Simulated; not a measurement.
# TeClCu3S3K2H2F4, a composed functional: a self-consistent calculation at fixed positions

Program: an electronic-structure code (development build), plane waves with its own PAW datasets. The cell is a stack of two films. It was generated, and needn't be a real material.

## Input

Lengths are in Å, energies in eV and positions fractional. Keys for the starting density, mixing and convergence are left out.

```yaml
crystal:
  lattice:
    - [5.27877, 0.056092, 0.022486]
    - [-0.095306, 5.459626, 0.046724]
    - [0.043749, 0.092995, 10.144448]
  atoms:
    - { symbol: Te, position: [0.902702, 0.185877, 0.09771] }
    - { symbol: Cl, position: [0.235379, 0.538003, 0.260719] }
    - { symbol: Cu, position: [0.905282, 0.754841, 0.373433] }
    - { symbol: Cu, position: [0.472513, 0.179991, 0.361832] }
    - { symbol: Cu, position: [0.415332, 0.7111, 0.061353] }
    - { symbol: S, position: [0.211592, 0.968044, 0.487448] }
    - { symbol: S, position: [0.690882, 0.485321, 0.47887] }
    - { symbol: S, position: [0.658458, 0.924947, 0.206373] }
    - { symbol: K, position: [0.571, 0.872752, 0.810541] }
    - { symbol: K, position: [0.053957, 0.396119, 0.815589] }
    - { symbol: H, position: [0.05156, 0.881665, 0.646955] }
    - { symbol: H, position: [0.553738, 0.389519, 0.64345] }
    - { symbol: F, position: [0.065138, 0.89543, 0.729838] }
    - { symbol: F, position: [0.713765, 0.259566, 0.634981] }
    - { symbol: F, position: [0.575293, 0.39069, 0.903136] }
    - { symbol: F, position: [0.420581, 0.522394, 0.642312] }
kpoints:
  mp_grid: { grid: [4, 4, 2], shift: [0.5, 0.0, 0.0] }
magnetization:
  spin_polarized: false
scf:
  occupations: { method: fermi_dirac, width: 0.0363 }
  lower_state_search: "off"
hamiltonian:
  pseudopotentials: { kind: paw }
  xc:
    exchange: { pbe: { weight: 1.0, kappa: 0.739, mu: 0.1244 } }
    correlation: lda
basis:
  ecutwfc: 420
```

## Result

- Free energy: -36901.2769 eV per cell, -2306.3298 eV per atom (its zero depends on the PAW datasets)
- Energy extrapolated to zero smearing: -36901.2513 eV per cell
- Valence electrons: 146
- k-points at the start of the run: 16
- Spin: not polarised

Electrons near each atom are the smooth valence density's integral over a sphere (radii in Å: Te 1.40, Cl 1.28, Cu 1.40, S 1.32, K 1.40, H 0.66, F 0.96). The spheres may overlap, only waves up to 11 Å⁻¹ are summed, and the values aren't ionic charges.

| Atom | Electrons |
|---|---|
| Te 1 | 14.23 |
| Cl 2 | 6.24 |
| Cu 3 | 18.74 |
| Cu 4 | 18.60 |
| Cu 5 | 18.25 |
| S 6 | 5.35 |
| S 7 | 5.35 |
| S 8 | 5.58 |
| K 9 | 7.85 |
| K 10 | 7.85 |
| H 11 | 1.50 |
| H 12 | 1.23 |
| F 13 | 6.92 |
| F 14 | 6.80 |
| F 15 | 6.64 |
| F 16 | 6.85 |

Long-wave Fourier components of the smooth valence density, as its integral over the cell times exp(-iG·r), in electrons:

| h k l | d, Å | Re | Im |
|---|---|---|---|
| 0 0 1 | 10.143 | -4.29 | -18.0 |
| 0 1 0 | 5.460 | -0.02 | 5.09 |
| 1 0 0 | 5.279 | -16.1 | 7.73 |
| 0 0 2 | 5.072 | -3.26 | 10.5 |
| 0 1 1 | 4.843 | 0.57 | -5.57 |
| 0 1 -1 | 4.772 | -9.17 | 12.7 |
| 1 0 1 | 4.699 | -3.30 | -3.03 |
| 1 0 -1 | 4.666 | -6.70 | -5.61 |
| 1 -1 0 | 3.808 | -2.61 | -0.41 |
| 1 1 0 | 3.782 | 16.9 | 11.2 |
| 0 1 2 | 3.749 | -5.72 | 5.69 |
| 0 1 -2 | 3.683 | -4.53 | -0.39 |
| 1 0 2 | 3.673 | -14.0 | 0.96 |
| 1 0 -2 | 3.641 | -4.61 | 0.90 |

This state isn't known to be the ground state.
